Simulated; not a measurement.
# La2S2, B3LYP: a self-consistent calculation at fixed positions

Program: an electronic-structure code (development build), plane waves with its own PAW datasets. The cell is strained, with displaced atoms. It was generated, and needn't be a real material.

## Input

Lengths are in Å, energies in eV and positions fractional. Keys for the starting density, mixing and convergence are left out.

```yaml
crystal:
  lattice:
    - [-2.891286, 0.047259, 2.94718]
    - [2.968252, 0.041231, 3.024146]
    - [-0.006028, 5.899208, 0.088491]
  atoms:
    - { symbol: La, position: [0.98408, 0.020043, 0.972763] }
    - { symbol: La, position: [0.476813, 0.475793, 0.498335] }
    - { symbol: S, position: [0.04727, 0.991906, 0.495345] }
    - { symbol: S, position: [0.498842, 0.45498, 0.981179] }
kpoints:
  mp_grid: { grid: [3, 3, 2], shift: [0, 0, 0] }
magnetization:
  spin_polarized: false
scf:
  occupations: { method: fermi_dirac }
hamiltonian:
  pseudopotentials: { kind: paw }
  xc: b3lyp
basis:
  ecutwfc: 420
```

## Result

The hybrid ran on the mesh above. Its free energy and density were then corrected to a 4×4×3 mesh, by adding the change that a BLYP run showed between the two meshes.

- Free energy: -14353.2255 eV per cell, -3588.3064 eV per atom (its zero depends on the PAW datasets)
- Valence electrons: 34
- k-points at the start of the run: 10
- Spin: not polarised

Electrons near each atom are the smooth valence density's integral over a sphere (radii in Å: La 1.40, S 1.32). The spheres may overlap, only waves up to 11 Å⁻¹ are summed, and the values aren't ionic charges.

| Atom | Electrons |
|---|---|
| La 1 | 8.23 |
| La 2 | 8.24 |
| S 3 | 5.52 |
| S 4 | 5.52 |

Long-wave Fourier components of the smooth valence density, as its integral over the cell times exp(-iG·r), in electrons:

| h k l | d, Å | Re | Im |
|---|---|---|---|
| 0 0 1 | 5.897 | -0.16 | 1.75 |
| 0 1 0 | 4.236 | 0.17 | -2.72 |
| 1 0 0 | 4.127 | -0.13 | -1.51 |
| 0 1 1 | 3.472 | 3.45 | -0.56 |
| 1 0 1 | 3.418 | 3.09 | 2.55 |
| 0 1 -1 | 3.409 | 2.92 | -1.36 |
| 1 0 -1 | 3.346 | 3.21 | 1.70 |
| 1 1 0 | 2.984 | 12.9 | 1.17 |
| 0 0 2 | 2.949 | 12.6 | 2.13 |
| 1 -1 0 | 2.929 | 12.5 | -0.77 |
| 1 1 1 | 2.695 | -0.01 | 0.87 |
| 1 1 -1 | 2.631 | 0.13 | -0.57 |
| 1 -1 1 | 2.626 | -0.17 | 1.52 |
| 1 -1 -1 | 2.620 | -0.02 | 0.15 |

This state isn't known to be the ground state.
